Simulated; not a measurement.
# EuSi2Ru2, r2SCAN: a self-consistent calculation at fixed positions

Program: an electronic-structure code (development build), plane waves with its own PAW datasets. The cell is a known structure type with other elements put in, at an estimated volume. It was generated, and needn't be a real material.

## Input

Lengths are in Å, energies in eV and positions fractional. Keys for the starting density, mixing and convergence are left out.

```yaml
crystal:
  lattice:
    - [0.0, 4.096606, 0.0]
    - [4.096606, 0.0, 0.0]
    - [2.048303, 2.048303, -5.082044]
  atoms:
    - { symbol: Eu, position: [0.0, 0.0, 0.0] }
    - { symbol: Si, position: [0.3739, 0.3739, 0.2522] }
    - { symbol: Si, position: [0.6261, 0.6261, 0.7478] }
    - { symbol: Ru, position: [0.75, 0.25, 0.5] }
    - { symbol: Ru, position: [0.25, 0.75, 0.5] }
kpoints:
  mp_grid: { grid: [5, 5, 4], shift: [0.0, 0.0, 0.5] }
magnetization:
  spin_polarized: false
scf:
  occupations: { method: cold, width: 0.2591 }
hamiltonian:
  pseudopotentials: { kind: paw }
  xc: r2scan
basis:
  ecutwfc: 500
```

## Result

- Free energy: -21836.6250 eV per cell, -4367.3250 eV per atom (its zero depends on the PAW datasets)
- Energy extrapolated to zero smearing: -21836.6197 eV per cell
- Valence electrons: 57
- k-points at the start of the run: 50 (the crystal's symmetry wasn't imposed)
- Spin: not polarised

Electrons near each atom are the smooth valence density's integral over a sphere (radii in Å: Eu 1.40, Si 1.40, Ru 1.40). The spheres may overlap, only waves up to 11 Å⁻¹ are summed, and the values aren't ionic charges.

| Atom | Electrons |
|---|---|
| Eu 1 | 14.68 |
| Si 2 | 3.89 |
| Si 3 | 3.89 |
| Ru 4 | 15.44 |
| Ru 5 | 15.44 |

Long-wave Fourier components of the smooth valence density, as its integral over the cell times exp(-iG·r), in electrons:

| h k l | d, Å | Re | Im |
|---|---|---|---|
| 0 0 1 | 5.082 | -13.4 | 0.00 |
| 0 1 0 | 3.800 | 8.94 | 0.00 |
| 0 1 1 | 3.800 | 8.94 | 0.00 |
| 1 0 0 | 3.800 | 8.94 | 0.00 |
| 1 0 1 | 3.800 | 8.94 | 0.00 |
| 1 1 1 | 2.897 | -7.53 | 0.00 |
| 1 -1 0 | 2.897 | -7.54 | 0.00 |
| 0 1 2 | 2.611 | 9.32 | 0.00 |
| 0 1 -1 | 2.611 | 9.32 | 0.00 |
| 1 0 2 | 2.611 | 9.32 | 0.00 |
| 1 0 -1 | 2.611 | 9.32 | 0.00 |
| 0 0 2 | 2.541 | 22.9 | 0.00 |
| 1 1 0 | 2.517 | 24.0 | 0.00 |
| 1 1 2 | 2.517 | 24.0 | 0.00 |

This state isn't known to be the ground state.
